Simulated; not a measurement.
# As2O6Ba6SiB, a composed functional: a self-consistent calculation at fixed positions

Program: an electronic-structure code (development build), plane waves with its own PAW datasets. The cell is a crystal's, with a point defect. It was generated, and needn't be a real material.

## Input

Lengths are in Å, energies in eV and positions fractional. Keys for the starting density, mixing and convergence are left out.

```yaml
crystal:
  lattice:
    - [5.726269, -0.077587, 0.131746]
    - [-2.930327, 4.72268, 0.081948]
    - [0.324265, 0.420114, 13.821092]
  atoms:
    - { symbol: As, position: [0.99259, 0.989359, 0.99784] }
    - { symbol: As, position: [0.000371, 0.995111, 0.499834] }
    - { symbol: O, position: [0.525595, 0.044109, 0.250761] }
    - { symbol: O, position: [0.479959, 0.52475, 0.749435] }
    - { symbol: O, position: [0.955538, 0.47754, 0.249678] }
    - { symbol: O, position: [0.479285, 0.954333, 0.749854] }
    - { symbol: O, position: [0.529677, 0.481667, 0.24956] }
    - { symbol: O, position: [0.043606, 0.522519, 0.751284] }
    - { symbol: Ba, position: [0.337391, 0.670906, 0.101072] }
    - { symbol: Ba, position: [0.664865, 0.329538, 0.603641] }
    - { symbol: Ba, position: [0.339577, 0.675738, 0.402189] }
    - { symbol: Ba, position: [0.670602, 0.343038, 0.899071] }
    - { symbol: Si, position: [0.328931, 0.665639, 0.749898] }
    - { symbol: B, position: [0.664652, 0.330081, 0.250422] }
    - { symbol: Ba, position: [0.000142, 0.997793, 0.250568] }
    - { symbol: Ba, position: [0.001074, 0.997918, 0.749646] }
kpoints:
  mp_grid: { grid: [4, 4, 2], shift: [0.5, 0.0, 0.5] }
magnetization:
  spin_polarized: false
scf:
  occupations: { method: fermi_dirac }
  lower_state_search: "off"
hamiltonian:
  pseudopotentials: { kind: paw }
  xc: { exchange: { b88: 0.68, pbe: 0.32 }, correlation: lda }
basis:
  ecutwfc: 420
```

## Result

- Free energy: -50265.1367 eV per cell, -3141.5710 eV per atom (its zero depends on the PAW datasets)
- Energy extrapolated to zero smearing: -50265.0469 eV per cell
- Valence electrons: 133
- k-points at the start of the run: 16
- Spin: not polarised

Electrons near each atom are the smooth valence density's integral over a sphere (radii in Å: As 1.40, O 0.95, Ba 1.40, Si 1.40, B 1.15). The spheres may overlap, only waves up to 11 Å⁻¹ are summed, and the values aren't ionic charges.

| Atom | Electrons |
|---|---|
| As 1 | 14.06 |
| As 2 | 14.07 |
| O 3 | 5.93 |
| O 4 | 6.01 |
| O 5 | 5.87 |
| O 6 | 6.11 |
| O 7 | 5.85 |
| O 8 | 6.08 |
| Ba 9 | 7.38 |
| Ba 10 | 7.41 |
| Ba 11 | 7.38 |
| Ba 12 | 7.41 |
| Si 13 | 10.18 |
| B 14 | 5.24 |
| Ba 15 | 7.42 |
| Ba 16 | 7.45 |

Long-wave Fourier components of the smooth valence density, as its integral over the cell times exp(-iG·r), in electrons:

| h k l | d, Å | Re | Im |
|---|---|---|---|
| 0 0 1 | 13.789 | -0.07 | 1.25 |
| 0 0 2 | 6.895 | -18.4 | 0.30 |
| 1 -1 0 | 4.946 | 12.7 | -0.68 |
| 1 0 0 | 4.815 | 12.4 | 0.96 |
| 0 1 0 | 4.676 | 12.7 | 2.33 |
| 1 -1 1 | 4.668 | 3.09 | 0.09 |
| 1 0 1 | 4.652 | -2.20 | 0.98 |
| 1 -1 -1 | 4.644 | -2.60 | -0.16 |
| 0 0 3 | 4.596 | -0.01 | 0.45 |
| 0 1 1 | 4.515 | 2.10 | 0.12 |
| 1 0 -1 | 4.447 | 2.47 | 0.59 |
| 0 1 -1 | 4.346 | -3.06 | 0.82 |
| 1 0 2 | 4.090 | 22.7 | 0.52 |
| 1 -1 2 | 4.034 | 23.3 | 0.12 |

This state isn't known to be the ground state.
